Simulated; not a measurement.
# O4F4Sb4, r2SCAN: a self-consistent calculation at fixed positions

Program: an electronic-structure code (development build), plane waves with its own PAW datasets. The cell is strained, with displaced atoms. It was generated, and needn't be a real material.

## Input

Lengths are in Å, energies in eV and positions fractional. Keys for the starting density, mixing and convergence are left out.

```yaml
crystal:
  lattice:
    - [9.288546, -0.014617, -0.006292]
    - [-0.006752, 4.121907, -0.018118]
    - [-0.003888, -0.024236, 5.693066]
  atoms:
    - { symbol: O, position: [0.026186, 0.671509, 0.044583] }
    - { symbol: O, position: [0.443071, 0.249178, 0.559993] }
    - { symbol: O, position: [0.564228, 0.751656, 0.441708] }
    - { symbol: O, position: [0.960071, 0.245836, 0.906384] }
    - { symbol: F, position: [0.255237, 0.300062, 0.100893] }
    - { symbol: F, position: [0.220285, 0.75469, 0.530648] }
    - { symbol: F, position: [0.75553, 0.235903, 0.47136] }
    - { symbol: F, position: [0.714608, 0.719846, 0.948482] }
    - { symbol: Sb, position: [0.072739, 0.264325, 0.26722] }
    - { symbol: Sb, position: [0.432527, 0.713031, 0.699341] }
    - { symbol: Sb, position: [0.556961, 0.243906, 0.227588] }
    - { symbol: Sb, position: [0.922425, 0.760362, 0.790659] }
kpoints:
  mp_grid: { grid: [2, 5, 3], shift: [0.5, 0.5, 0.5] }
magnetization:
  spin_polarized: false
scf:
  occupations: { method: fermi_dirac }
  lower_state_search: "off"
hamiltonian:
  pseudopotentials: { kind: paw }
  xc: r2scan
basis:
  ecutwfc: 500
```

## Result

- Free energy: -31505.6534 eV per cell, -2625.4711 eV per atom (its zero depends on the PAW datasets)
- Energy extrapolated to zero smearing: -31505.6526 eV per cell
- Valence electrons: 112
- k-points at the start of the run: 15
- Spin: not polarised

Electrons near each atom are the smooth valence density's integral over a sphere (radii in Å: O 0.95, F 0.96, Sb 1.40). The spheres may overlap, only waves up to 11 Å⁻¹ are summed, and the values aren't ionic charges.

| Atom | Electrons |
|---|---|
| O 1 | 5.85 |
| O 2 | 5.69 |
| O 3 | 5.68 |
| O 4 | 5.66 |
| F 5 | 6.74 |
| F 6 | 6.67 |
| F 7 | 6.63 |
| F 8 | 6.69 |
| Sb 9 | 12.86 |
| Sb 10 | 13.14 |
| Sb 11 | 12.62 |
| Sb 12 | 13.46 |

Long-wave Fourier components of the smooth valence density, as the integral over the cell of the density times exp(-iG·r), in electrons:

| h k l | d, Å | Re | Im |
|---|---|---|---|
| 1 0 0 | 9.289 | -0.45 | 0.32 |
| 0 0 1 | 5.693 | -2.24 | -0.70 |
| 1 0 -1 | 4.857 | 24.0 | 3.04 |
| 1 0 1 | 4.851 | 14.5 | 6.07 |
| 2 0 0 | 4.644 | 22.5 | -2.12 |
| 0 1 0 | 4.122 | -6.87 | -0.54 |
| 1 -1 0 | 3.772 | 2.56 | 3.59 |
| 1 1 0 | 3.763 | -3.28 | 3.10 |
| 2 0 -1 | 3.601 | 34.6 | -1.33 |
| 2 0 1 | 3.596 | -29.2 | 1.37 |
| 0 1 -1 | 3.352 | 32.1 | -0.09 |
| 0 1 1 | 3.325 | -40.5 | 0.60 |
| 1 -1 1 | 3.155 | 14.5 | -2.68 |
| 1 1 -1 | 3.151 | -20.7 | -1.21 |

This state isn't known to be the ground state.
